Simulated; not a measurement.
# Na4Li2Cl9Br, PBE: a self-consistent calculation at fixed positions

Program: an electronic-structure code (development build), plane waves with its own PAW datasets. The cell is a crystal's, with a point defect. It was generated, and needn't be a real material.

## Input

Lengths are in Å, energies in eV and positions fractional. Keys for the starting density, mixing and convergence are left out.

```yaml
crystal:
  lattice:
    - [7.505206, -0.00831, -0.058268]
    - [0.023407, 6.770773, -0.212537]
    - [-0.15059, -0.290354, 7.755714]
  atoms:
    - { symbol: Na, position: [0.500184, 0.010014, 0.176662] }
    - { symbol: Na, position: [0.04528, 0.494192, 0.458677] }
    - { symbol: Na, position: [0.558736, 0.039383, 0.698946] }
    - { symbol: Na, position: [0.90524, 0.522513, 0.926433] }
    - { symbol: Li, position: [0.353546, 0.574767, 0.900949] }
    - { symbol: Li, position: [0.094039, 0.048199, 0.819364] }
    - { symbol: Cl, position: [0.510408, 0.489346, 0.439835] }
    - { symbol: Cl, position: [0.994558, 0.970092, 0.168222] }
    - { symbol: Cl, position: [0.14936, 0.73991, 0.720159] }
    - { symbol: Cl, position: [0.881043, 0.236046, 0.690442] }
    - { symbol: Cl, position: [0.700387, 0.762029, 0.445544] }
    - { symbol: Br, position: [0.334126, 0.192116, 0.461484] }
    - { symbol: Cl, position: [0.179375, 0.678794, 0.169877] }
    - { symbol: Cl, position: [0.826981, 0.250997, 0.187118] }
    - { symbol: Cl, position: [0.34663, 0.224863, 0.932827] }
    - { symbol: Cl, position: [0.617311, 0.756252, 0.938621] }
kpoints:
  mp_grid: { grid: [3, 3, 3], shift: [0.5, 0.0, 0.5] }
magnetization:
  spin_polarized: false
scf:
  occupations: { method: fermi_dirac }
  lower_state_search: "off"
hamiltonian:
  pseudopotentials: { kind: paw }
  xc: pbe
basis:
  ecutwfc: 420
```

## Result

- Free energy: -18874.4384 eV per cell, -1179.6524 eV per atom (its zero depends on the PAW datasets)
- Energy extrapolated to zero smearing: -18874.4383 eV per cell
- Valence electrons: 112
- k-points at the start of the run: 14
- Spin: not polarised

Electrons near each atom are the smooth valence density's integral over a sphere (radii in Å: Na 1.40, Li 1.40, Cl 1.28, Br 1.40). The spheres may overlap, only waves up to 11 Å⁻¹ are summed, and the values aren't ionic charges.

| Atom | Electrons |
|---|---|
| Na 1 | 8.27 |
| Na 2 | 8.21 |
| Na 3 | 8.28 |
| Na 4 | 8.27 |
| Li 5 | 2.79 |
| Li 6 | 2.92 |
| Cl 7 | 6.09 |
| Cl 8 | 6.08 |
| Cl 9 | 6.27 |
| Cl 10 | 6.25 |
| Cl 11 | 6.13 |
| Br 12 | 6.07 |
| Cl 13 | 6.16 |
| Cl 14 | 6.14 |
| Cl 15 | 6.26 |
| Cl 16 | 6.26 |

Long-wave Fourier components of the smooth valence density, as its integral over the cell times exp(-iG·r), in electrons:

| h k l | d, Å | Re | Im |
|---|---|---|---|
| 0 0 1 | 7.741 | 2.78 | 0.55 |
| 1 0 0 | 7.503 | 0.05 | 1.35 |
| 0 1 0 | 6.758 | 1.14 | -0.41 |
| 1 0 -1 | 5.462 | 2.63 | 0.13 |
| 1 0 1 | 5.316 | 1.70 | 0.63 |
| 0 1 -1 | 5.274 | 4.83 | 5.02 |
| 1 1 0 | 5.023 | -17.0 | 3.36 |
| 1 -1 0 | 5.019 | -17.7 | 0.27 |
| 0 1 1 | 4.926 | 7.51 | 2.94 |
| 1 1 -1 | 4.354 | 0.25 | -0.82 |
| 1 -1 1 | 4.277 | -2.06 | -6.72 |
| 1 -1 -1 | 4.150 | -3.62 | -0.54 |
| 1 1 1 | 4.087 | 3.45 | -8.24 |
| 0 0 2 | 3.871 | 0.88 | 1.57 |

This state isn't known to be the ground state.
